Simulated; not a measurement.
# Co2Ta2N2, r2SCAN: a self-consistent calculation at fixed positions

Program: an electronic-structure code (development build), plane waves with its own PAW datasets. The cell is a known structure type with other elements put in, at an estimated volume. It was generated, and needn't be a real material.

## Input

Lengths are in Å, energies in eV and positions fractional. Keys for the starting density, mixing and convergence are left out.

```yaml
crystal:
  lattice:
    - [2.956055, 0.0, 0.0]
    - [0.0, 2.956055, 0.0]
    - [0.0, 0.0, 7.483684]
  atoms:
    - { symbol: Co, position: [0.0, 0.5, 0.9] }
    - { symbol: Co, position: [0.5, 0.0, 0.1] }
    - { symbol: Ta, position: [0.0, 0.5, 0.335] }
    - { symbol: Ta, position: [0.5, 0.0, 0.665] }
    - { symbol: "N", position: [0.0, 0.5, 0.617] }
    - { symbol: "N", position: [0.5, 0.0, 0.383] }
kpoints:
  mp_grid: { grid: [6, 6, 3], shift: [0.0, 0.0, 0.5] }
magnetization:
  spin_polarized: true
  magnetic_field: 282.86
scf:
  occupations: { method: fermi_dirac, width: 0.0253 }
hamiltonian:
  pseudopotentials: { kind: paw }
  xc: r2scan
basis:
  ecutwfc: 500
```

## Result

- Free energy: -30925.6698 eV per cell, -5154.2783 eV per atom (its zero depends on the PAW datasets)
- Energy extrapolated to zero smearing: -30925.6661 eV per cell
- Valence electrons: 70
- k-points at the start of the run: 20
- Spin: collinear
- Total spin moment of the cell: about 3.2 μB

Electrons near each atom are the smooth valence density's integral over a sphere (radii in Å: Co 1.39, Ta 1.40, N 1.02). The spheres may overlap, only waves up to 11 Å⁻¹ are summed, and the values aren't ionic charges. The spin moments are the program's own, from other spheres that don't overlap.

| Atom | Electrons | Spin moment, μB |
|---|---|---|
| Co 1 | 16.81 | 1.68 |
| Co 2 | 16.81 | 1.68 |
| Ta 3 | 11.83 | 0.01 |
| Ta 4 | 11.83 | 0.01 |
| N 5 | 5.28 | -0.01 |
| N 6 | 5.28 | -0.01 |

Long-wave Fourier components of the smooth valence density, as its integral over the cell times exp(-iG·r), in electrons:

| h k l | d, Å | Re | Im |
|---|---|---|---|
| 0 0 1 | 7.484 | 7.50 | 0.00 |
| 0 0 2 | 3.742 | 1.46 | 0.00 |
| 0 1 1 | 2.749 | 0.00 | -8.18 |
| 0 1 -1 | 2.749 | 0.00 | 8.18 |
| 1 0 1 | 2.749 | 0.00 | 8.18 |
| 1 0 -1 | 2.749 | 0.00 | -8.18 |
| 0 0 3 | 2.495 | 6.60 | 0.00 |
| 0 1 2 | 2.320 | 0.00 | -23.1 |
| 0 1 -2 | 2.320 | 0.00 | 23.1 |
| 1 0 2 | 2.320 | 0.00 | 23.1 |
| 1 0 -2 | 2.320 | 0.00 | -23.1 |
| 1 1 0 | 2.090 | -31.8 | 0.00 |
| 1 -1 0 | 2.090 | -31.8 | 0.00 |
| 1 1 1 | 2.013 | -8.67 | 0.00 |

This state isn't known to be the ground state.
